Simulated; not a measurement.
# Mn2S4Rb4, a composed functional: a self-consistent calculation at fixed positions

Program: an electronic-structure code (development build), plane waves with its own PAW datasets. The cell is a known structure type with other elements put in, at an estimated volume. It was generated, and needn't be a real material.

## Input

Lengths are in Å, energies in eV and positions fractional. Keys for the starting density, mixing and convergence are left out.

```yaml
crystal:
  lattice:
    - [0.0, 0.0, 6.330902]
    - [7.102413, 0.0, 0.0]
    - [3.551207, 6.473319, -3.165451]
  atoms:
    - { symbol: Mn, position: [0.25, 0.0, 0.0] }
    - { symbol: Mn, position: [0.75, 0.0, 0.0] }
    - { symbol: S, position: [0.8965, 0.2988, 0.793] }
    - { symbol: S, position: [0.1035, 0.7012, 0.207] }
    - { symbol: S, position: [0.6035, 0.0918, 0.207] }
    - { symbol: S, position: [0.3965, 0.9082, 0.793] }
    - { symbol: Rb, position: [0.1478, 0.1972, 0.2956] }
    - { symbol: Rb, position: [0.8522, 0.8028, 0.7044] }
    - { symbol: Rb, position: [0.3522, 0.4928, 0.7044] }
    - { symbol: Rb, position: [0.6478, 0.5072, 0.2956] }
kpoints:
  mp_grid: { grid: [3, 3, 3], shift: [0.0, 0.0, 0.0] }
magnetization:
  spin_polarized: false
scf:
  occupations: { method: tetrahedron }
  lower_state_search: "off"
hamiltonian:
  pseudopotentials: { kind: paw }
  xc: { exchange: { pbe: 0.53, rpw86: 0.47 }, correlation: pbe }
basis:
  ecutwfc: 420
```

## Result

- Free energy: -24598.9886 eV per cell, -2459.8989 eV per atom (its zero depends on the PAW datasets)
- Valence electrons: 90
- k-points at the start of the run: 8
- Spin: not polarised

Electrons near each atom are the smooth valence density's integral over a sphere (radii in Å: Mn 1.40, S 1.32, Rb 1.40). The spheres may overlap, only waves up to 11 Å⁻¹ are summed, and the values aren't ionic charges.

| Atom | Electrons |
|---|---|
| Mn 1 | 14.18 |
| Mn 2 | 14.18 |
| S 3 | 5.27 |
| S 4 | 5.27 |
| S 5 | 5.27 |
| S 6 | 5.27 |
| Rb 7 | 7.47 |
| Rb 8 | 7.47 |
| Rb 9 | 7.47 |
| Rb 10 | 7.47 |

Long-wave Fourier components of the smooth valence density, as its integral over the cell times exp(-iG·r), in electrons:

| h k l | d, Å | Re | Im |
|---|---|---|---|
| 0 0 1 | 6.473 | 24.7 | 0.00 |
| 0 1 0 | 6.227 | 23.0 | 0.00 |
| 0 1 1 | 6.227 | 23.0 | 0.00 |
| 1 1 1 | 3.817 | -3.52 | 0.00 |
| 1 1 -1 | 3.817 | 3.52 | 0.00 |
| 1 -1 0 | 3.817 | 3.52 | 0.00 |
| 1 -1 -2 | 3.817 | -3.52 | 0.00 |
| 0 1 2 | 3.688 | 32.1 | 0.00 |
| 0 1 -1 | 3.688 | 32.1 | 0.00 |
| 0 2 1 | 3.551 | 4.53 | 0.00 |
| 0 0 2 | 3.237 | -4.14 | 0.00 |
| 2 0 -1 | 3.166 | 8.10 | 0.00 |
| 0 2 0 | 3.114 | 20.5 | 0.00 |
| 0 2 2 | 3.114 | 20.5 | 0.00 |

This state isn't known to be the ground state.
